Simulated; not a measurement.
# Ru2Ge2Nd, r2SCAN: a self-consistent calculation at fixed positions

Program: an electronic-structure code (development build), plane waves with its own PAW datasets. The cell is disordered. It was generated, and needn't be a real material.

## Input

Lengths are in Å, energies in eV and positions fractional. Keys for the starting density, mixing and convergence are left out.

```yaml
crystal:
  lattice:
    - [3.964392, 0.482376, -0.192012]
    - [-0.082624, 4.631441, 0.793155]
    - [0.510152, -0.243091, 5.48016]
  atoms:
    - { symbol: Ru, position: [0.216587, 0.420086, 0.298167] }
    - { symbol: Ru, position: [0.746197, 0.363063, 0.991296] }
    - { symbol: Ge, position: [0.276776, 0.255548, 0.741397] }
    - { symbol: Ge, position: [0.189516, 0.943543, 0.107696] }
    - { symbol: Nd, position: [0.660512, 0.790626, 0.533916] }
kpoints:
  mp_grid: { grid: [5, 4, 4], shift: [0.0, 0.0, 0.0] }
magnetization:
  spin_polarized: false
scf:
  occupations: { method: fermi_dirac, width: 0.0138 }
  lower_state_search: standard
hamiltonian:
  pseudopotentials: { kind: paw }
  xc: r2scan
basis:
  ecutwfc: 500
```

## Result

- Free energy: -27729.7652 eV per cell, -5545.9530 eV per atom (its zero depends on the PAW datasets)
- Energy extrapolated to zero smearing: -27729.7583 eV per cell
- Valence electrons: 74
- k-points at the start of the run: 42
- Spin: not polarised

Electrons near each atom are the smooth valence density's integral over a sphere (radii in Å: Ru 1.40, Ge 1.40, Nd 1.40). The spheres may overlap, only waves up to 11 Å⁻¹ are summed, and the values aren't ionic charges.

| Atom | Electrons |
|---|---|
| Ru 1 | 15.22 |
| Ru 2 | 15.18 |
| Ge 3 | 13.31 |
| Ge 4 | 13.09 |
| Nd 5 | 11.54 |

Long-wave Fourier components of the smooth valence density, as the integral over the cell of the density times exp(-iG·r), in electrons:

| h k l | d, Å | Re | Im |
|---|---|---|---|
| 0 0 1 | 5.465 | 7.92 | -5.41 |
| 0 1 0 | 4.645 | -6.64 | -14.1 |
| 1 0 0 | 3.979 | -0.23 | -13.6 |
| 0 1 1 | 3.769 | 8.21 | -8.52 |
| 0 1 -1 | 3.347 | -5.00 | -12.6 |
| 1 0 1 | 3.260 | -1.59 | -6.20 |
| 1 0 -1 | 3.175 | 13.1 | 7.58 |
| 1 1 0 | 3.165 | -8.50 | -6.24 |
| 1 -1 0 | 2.897 | 9.52 | -3.53 |
| 1 1 1 | 2.871 | 21.3 | -19.9 |
| 0 0 2 | 2.733 | -0.47 | -6.21 |
| 1 1 -1 | 2.624 | 17.5 | -2.87 |
| 1 -1 -1 | 2.619 | -13.7 | -25.4 |
| 1 -1 1 | 2.504 | -7.68 | -11.2 |

This state isn't known to be the ground state. Spin polarisation was switched off, and a magnetic state may lie much lower.
